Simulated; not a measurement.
# RbClO4, a composed functional: a self-consistent calculation at fixed positions

Program: an electronic-structure code (development build), plane waves with its own PAW datasets. The cell matches entry 1010571 of the Crystallography Open Database, at 1.012 times its volume per atom.

## Input

Lengths are in Å, energies in eV and positions fractional. Keys for the starting density, mixing and convergence are left out.

```yaml
crystal:
  lattice:
    - [0.0, 3.84069, 3.84069]
    - [3.84069, 0.0, 3.84069]
    - [3.84069, 3.84069, 0.0]
  atoms:
    - { symbol: Rb, position: [0.5, 0.5, 0.5] }
    - { symbol: Cl, position: [0.0, 0.0, 0.0] }
    - { symbol: O, position: [0.127, 0.127, 0.127] }
    - { symbol: O, position: [0.619, 0.127, 0.127] }
    - { symbol: O, position: [0.127, 0.127, 0.619] }
    - { symbol: O, position: [0.127, 0.619, 0.127] }
kpoints:
  mp_grid: { grid: [2, 2, 2], shift: [0, 0, 0] }
magnetization:
  spin_polarized: false
scf:
  occupations: { method: fermi_dirac }
hamiltonian:
  pseudopotentials: { kind: paw }
  xc:
    exchange: hjs_pbesol
    correlation: pbesol
    exx: { coeff: 0.302, omega: 0.198 }
basis:
  ecutwfc: 420
```

## Result

The hybrid ran on the mesh above. Its free energy and density were then corrected to a 4×4×4 mesh, by adding the change that a PBEsol run showed between the two meshes.

- Free energy: -6546.5725 eV per cell, -1091.0954 eV per atom (its zero depends on the PAW datasets)
- Valence electrons: 40
- k-points at the start of the run: 3
- Spin: not polarised

Electrons near each atom are the smooth valence density's integral over a sphere (radii in Å: Rb 1.40, Cl 1.28, O 0.95). The spheres may overlap, only waves up to 11 Å⁻¹ are summed, and the values aren't ionic charges.

| Atom | Electrons |
|---|---|
| Rb 1 | 7.45 |
| Cl 2 | 7.41 |
| O 3 | 5.54 |
| O 4 | 5.54 |
| O 5 | 5.54 |
| O 6 | 5.54 |

Long-wave Fourier components of the smooth valence density, as its integral over the cell times exp(-iG·r), in electrons:

| h k l | d, Å | Re | Im |
|---|---|---|---|
| 0 0 1 | 4.435 | 5.66 | -7.70 |
| 0 1 0 | 4.435 | 5.66 | -7.70 |
| 1 0 0 | 4.435 | 5.66 | -7.70 |
| 1 1 1 | 4.435 | 5.66 | 7.70 |
| 0 1 1 | 3.841 | 9.04 | 0.00 |
| 1 0 1 | 3.841 | 9.04 | 0.00 |
| 1 1 0 | 3.841 | 9.04 | 0.00 |
| 0 1 -1 | 2.716 | 5.94 | 0.00 |
| 1 0 -1 | 2.716 | 5.94 | 0.00 |
| 1 1 2 | 2.716 | 5.94 | 0.00 |
| 1 2 1 | 2.716 | 5.94 | 0.00 |
| 1 -1 0 | 2.716 | 5.94 | 0.00 |
| 2 1 1 | 2.716 | 5.94 | 0.00 |
| 0 1 2 | 2.316 | -5.90 | -5.06 |

This state isn't known to be the ground state.
